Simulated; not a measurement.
# K3GaI6, PBE with spin-orbit coupling: a self-consistent calculation at fixed positions

Program: an electronic-structure code (development build), plane waves with its own PAW datasets. The cell is a known structure type with other elements put in, at an estimated volume. It was generated, and needn't be a real material.

## Input

Lengths are in Å, energies in eV and positions fractional. Keys for the starting density, mixing and convergence are left out.

```yaml
crystal:
  lattice:
    - [0.0, 5.487744, 5.487744]
    - [5.487744, 0.0, 5.487744]
    - [5.487744, 5.487744, 0.0]
  atoms:
    - { symbol: K, position: [0.25, 0.25, 0.25] }
    - { symbol: K, position: [0.75, 0.75, 0.75] }
    - { symbol: K, position: [0.0, 0.0, 0.0] }
    - { symbol: Ga, position: [0.5, 0.5, 0.5] }
    - { symbol: I, position: [0.7098, 0.2902, 0.2902] }
    - { symbol: I, position: [0.2902, 0.7098, 0.2902] }
    - { symbol: I, position: [0.2902, 0.7098, 0.7098] }
    - { symbol: I, position: [0.7098, 0.2902, 0.7098] }
    - { symbol: I, position: [0.2902, 0.2902, 0.7098] }
    - { symbol: I, position: [0.7098, 0.7098, 0.2902] }
kpoints:
  mp_grid: { grid: [3, 3, 3], shift: [0.0, 0.0, 0.0] }
magnetization:
  noncollinear: true
  spin_orbit: true
scf:
  occupations: { method: fermi_dirac }
hamiltonian:
  pseudopotentials: { kind: paw_fr }
  xc: pbe
basis:
  ecutwfc: 420
```

## Result

- Free energy: -53492.5573 eV per cell, -5349.2557 eV per atom (its zero depends on the PAW datasets)
- Energy extrapolated to zero smearing: -53492.5572 eV per cell
- Valence electrons: 142
- k-points at the start of the run: 4
- Spin: spinor wavefunctions, with every site's spin moment under 0.01 μB

Electrons near each atom are the smooth valence density's integral over a sphere (radii in Å: K 1.40, Ga 1.40, I 1.40). The spheres may overlap, only waves up to 11 Å⁻¹ are summed, and the values aren't ionic charges.

| Atom | Electrons |
|---|---|
| K 1 | 7.78 |
| K 2 | 7.78 |
| K 3 | 7.92 |
| Ga 4 | 13.83 |
| I 5 | 15.37 |
| I 6 | 15.37 |
| I 7 | 15.37 |
| I 8 | 15.37 |
| I 9 | 15.37 |
| I 10 | 15.37 |

Long-wave Fourier components of the smooth valence density, as its integral over the cell times exp(-iG·r), in electrons:

| h k l | d, Å | Re | Im |
|---|---|---|---|
| 0 0 1 | 6.337 | -26.4 | 0.00 |
| 0 1 0 | 6.337 | -26.4 | 0.00 |
| 1 0 0 | 6.337 | -26.4 | 0.00 |
| 1 1 1 | 6.337 | -26.4 | 0.00 |
| 0 1 1 | 5.488 | 36.4 | 0.00 |
| 1 0 1 | 5.488 | 36.4 | 0.00 |
| 1 1 0 | 5.488 | 36.4 | 0.00 |
| 0 1 -1 | 3.880 | 9.88 | 0.00 |
| 1 0 -1 | 3.880 | 9.88 | 0.00 |
| 1 1 2 | 3.880 | 9.88 | 0.00 |
| 1 -1 0 | 3.880 | 9.88 | 0.00 |
| 1 2 1 | 3.880 | 9.88 | 0.00 |
| 2 1 1 | 3.880 | 9.88 | 0.00 |
| 1 1 -1 | 3.309 | 0.05 | 0.00 |

This state isn't known to be the ground state.
